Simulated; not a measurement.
# F12Cr2Hg2, PBE: a self-consistent calculation at fixed positions

Program: an electronic-structure code (development build), plane waves with its own PAW datasets. The cell matches entry 1525284 of the Crystallography Open Database, at 1.006 times its volume per atom.

## Input

Lengths are in Å, energies in eV and positions fractional. Keys for the starting density, mixing and convergence are left out.

```yaml
crystal:
  lattice:
    - [2.56886186, 1.483137, 4.76401644]
    - [-2.56886186, 1.483137, 4.76401644]
    - [0.0, -5.93252798, 9.52803287]
  atoms:
    - { symbol: F, position: [0.2385, 0.6185, 0.46425] }
    - { symbol: F, position: [0.2385, 0.6185, 0.96425] }
    - { symbol: F, position: [0.9285, 0.2385, 0.30925] }
    - { symbol: F, position: [0.9285, 0.2385, 0.80925] }
    - { symbol: F, position: [0.6185, 0.9285, 0.11925] }
    - { symbol: F, position: [0.6185, 0.9285, 0.61925] }
    - { symbol: F, position: [0.7615, 0.3815, 0.03575] }
    - { symbol: F, position: [0.7615, 0.3815, 0.53575] }
    - { symbol: F, position: [0.0715, 0.7615, 0.19075] }
    - { symbol: F, position: [0.0715, 0.7615, 0.69075] }
    - { symbol: F, position: [0.3815, 0.0715, 0.38075] }
    - { symbol: F, position: [0.3815, 0.0715, 0.88075] }
    - { symbol: Cr, position: [0.0, 0.0, 0.0] }
    - { symbol: Cr, position: [0.0, 0.0, 0.5] }
    - { symbol: Hg, position: [0.5, 0.5, 0.25] }
    - { symbol: Hg, position: [0.5, 0.5, 0.75] }
kpoints:
  mp_grid: { grid: [4, 4, 2], shift: [0.5, 0.5, 0.5] }
magnetization:
  spin_polarized: true
scf:
  occupations: { method: fermi_dirac, width: 0.0586 }
hamiltonian:
  pseudopotentials: { kind: paw }
  xc: pbe
basis:
  ecutwfc: 420
```

## Result

- Free energy: -44081.7646 eV per cell, -2755.1103 eV per atom (its zero depends on the PAW datasets)
- Energy extrapolated to zero smearing: -44081.6890 eV per cell
- Valence electrons: 152
- k-points at the start of the run: 16
- Spin: collinear
- Total spin moment of the cell: about 4.0 μB

Electrons near each atom are the smooth valence density's integral over a sphere (radii in Å: F 0.96, Cr 1.40, Hg 1.40). The spheres may overlap, only waves up to 11 Å⁻¹ are summed, and the values aren't ionic charges. The spin moments are the program's own, from other spheres that don't overlap.

| Atom | Electrons | Spin moment, μB |
|---|---|---|
| F 1 | 6.68 | -0.01 |
| F 2 | 6.68 | -0.01 |
| F 3 | 6.68 | -0.01 |
| F 4 | 6.68 | -0.01 |
| F 5 | 6.68 | -0.01 |
| F 6 | 6.68 | -0.01 |
| F 7 | 6.68 | -0.01 |
| F 8 | 6.68 | -0.01 |
| F 9 | 6.68 | -0.01 |
| F 10 | 6.68 | -0.01 |
| F 11 | 6.68 | -0.01 |
| F 12 | 6.68 | -0.01 |
| Cr 13 | 14.37 | 1.72 |
| Cr 14 | 14.37 | 1.72 |
| Hg 15 | 18.41 | -0.03 |
| Hg 16 | 18.41 | -0.03 |

Long-wave Fourier components of the smooth valence density, as its integral over the cell times exp(-iG·r), in electrons:

| h k l | d, Å | Re | Im |
|---|---|---|---|
| 1 1 2 | 4.764 | 7.41 | 0.00 |
| 0 1 0 | 4.248 | -3.14 | 0.00 |
| 1 0 0 | 4.248 | -3.14 | 0.00 |
| 0 0 2 | 4.248 | -3.14 | 0.00 |
| 1 1 0 | 3.777 | 53.4 | 0.00 |
| 1 0 2 | 3.777 | 53.4 | 0.00 |
| 0 1 2 | 3.777 | 53.4 | 0.00 |
| 1 2 2 | 2.786 | 39.5 | 0.00 |
| 2 1 2 | 2.786 | 39.5 | 0.00 |
| 1 1 4 | 2.786 | 39.5 | 0.00 |
| 0 1 -2 | 2.569 | 9.17 | 0.00 |
| 1 0 -2 | 2.569 | 9.17 | 0.00 |
| 1 -1 0 | 2.569 | 9.17 | 0.00 |
| 2 2 2 | 2.405 | -7.87 | 0.00 |

This state isn't known to be the ground state.
